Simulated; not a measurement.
# Au, r2SCAN: a self-consistent calculation at fixed positions

Program: an electronic-structure code (development build), plane waves with its own PAW datasets. The system is an isolated atom, molecule or cluster in a periodic box.

## Input

Lengths are in Å, energies in eV and positions fractional. Keys for the starting density, mixing and convergence are left out.

```yaml
crystal:
  lattice:
    - [10.665454, 0.0, 0.0]
    - [0.0, 10.743158, 0.0]
    - [0.0, 0.0, 9.298666]
  atoms:
    - { symbol: Au, position: [0.246103, 0.658345, 0.64195] }
kpoints:
  mp_grid: { grid: [1, 1, 1], shift: [0.0, 0.0, 0.0] }
magnetization:
  spin_polarized: false
scf:
  occupations: { method: fermi_dirac }
  lower_state_search: "off"
hamiltonian:
  pseudopotentials: { kind: paw }
  xc: r2scan
basis:
  ecutwfc: 500
```

## Result

- Free energy: -13159.8804 eV per cell, -13159.8804 eV per atom (its zero depends on the PAW datasets)
- Energy extrapolated to zero smearing: -13159.8110 eV per cell
- Valence electrons: 19
- k-points at the start of the run: 1
- Spin: not polarised

Electrons near each atom are the smooth valence density's integral over a sphere (radii in Å: Au 1.40). The spheres may overlap, only waves up to 11 Å⁻¹ are summed, and the values aren't ionic charges.

| Atom | Electrons |
|---|---|
| Au 1 | 17.58 |

Long-wave Fourier components of the smooth valence density, as its integral over the cell times exp(-iG·r), in electrons:

| h k l | d, Å | Re | Im |
|---|---|---|---|
| 0 1 0 | 10.743 | -9.93 | 15.3 |
| 1 0 0 | 10.665 | 0.45 | -18.2 |
| 0 0 1 | 9.299 | -11.3 | 14.0 |
| 1 1 0 | 7.569 | 14.4 | 9.88 |
| 1 -1 0 | 7.569 | -14.9 | 9.16 |
| 0 1 1 | 7.031 | -5.36 | -16.4 |
| 0 1 -1 | 7.031 | 17.2 | -1.78 |
| 1 0 1 | 7.009 | 13.2 | 11.2 |
| 1 0 -1 | 7.009 | -13.7 | 10.5 |
| 1 1 1 | 5.870 | -15.9 | 4.77 |
| 1 1 -1 | 5.870 | -1.30 | -16.5 |
| 1 -1 1 | 5.870 | 2.11 | -16.5 |
| 1 -1 -1 | 5.870 | 15.6 | 5.54 |
| 0 2 0 | 5.372 | -6.58 | -14.8 |

This state isn't known to be the ground state.
